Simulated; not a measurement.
# Li3SmSb2, a composed functional: a self-consistent calculation at fixed positions

Program: an electronic-structure code (development build), plane waves with its own PAW datasets. The cell is a known structure type with other elements put in, then strained and with its atoms displaced. It was generated, and needn't be a real material.

## Input

Lengths are in Å, energies in eV and positions fractional. Keys for the starting density, mixing and convergence are left out.

```yaml
crystal:
  lattice:
    - [2.388238, 3.9772, -0.030456]
    - [-2.350452, 3.955384, -0.069781]
    - [0.062401, -0.091831, 7.451337]
  atoms:
    - { symbol: Li, position: [0.264432, 0.328939, 0.645698] }
    - { symbol: Li, position: [0.670628, 0.594034, 0.36314] }
    - { symbol: Li, position: [0.036326, 0.928705, 0.514926] }
    - { symbol: Sm, position: [0.961198, 0.127403, 0.048586] }
    - { symbol: Sb, position: [0.35468, 0.380382, 0.275834] }
    - { symbol: Sb, position: [0.673995, 0.696818, 0.735168] }
kpoints:
  mp_grid: { grid: [5, 5, 3], shift: [0.5, 0.5, 0.0] }
magnetization:
  spin_polarized: false
scf:
  occupations: { method: cold, width: 0.0379 }
hamiltonian:
  pseudopotentials: { kind: paw }
  xc: { exchange: r2scan, correlation: pbesol }
basis:
  ecutwfc: 500
```

## Result

- Free energy: -21902.1252 eV per cell, -3650.3542 eV per atom (its zero depends on the PAW datasets)
- Energy extrapolated to zero smearing: -21902.1280 eV per cell
- Valence electrons: 55
- k-points at the start of the run: 38
- Spin: not polarised

Electrons near each atom are the smooth valence density's integral over a sphere (radii in Å: Li 1.40, Sm 1.40, Sb 1.40). The spheres may overlap, only waves up to 11 Å⁻¹ are summed, and the values aren't ionic charges.

| Atom | Electrons |
|---|---|
| Li 1 | 2.81 |
| Li 2 | 3.09 |
| Li 3 | 2.56 |
| Sm 4 | 13.62 |
| Sb 5 | 13.38 |
| Sb 6 | 13.20 |

Long-wave Fourier components of the smooth valence density, as its integral over the cell times exp(-iG·r), in electrons:

| h k l | d, Å | Re | Im |
|---|---|---|---|
| 0 0 1 | 7.449 | 3.94 | -3.74 |
| 1 0 0 | 4.085 | -0.44 | 2.97 |
| 0 1 0 | 4.050 | -5.09 | -4.73 |
| 1 1 0 | 3.965 | 0.68 | -3.21 |
| 0 0 2 | 3.724 | -10.7 | -4.88 |
| 0 1 -1 | 3.599 | 24.8 | -9.91 |
| 1 0 1 | 3.584 | -3.79 | 2.69 |
| 1 0 -1 | 3.579 | 22.9 | 3.91 |
| 1 1 -1 | 3.537 | -5.22 | 3.83 |
| 0 1 1 | 3.518 | -8.35 | -4.51 |
| 1 1 1 | 3.464 | 21.0 | -15.2 |
| 0 1 -2 | 2.779 | 17.4 | -0.29 |
| 1 0 2 | 2.754 | 17.8 | -5.92 |
| 1 0 -2 | 2.750 | 15.4 | 6.79 |

This state isn't known to be the ground state.
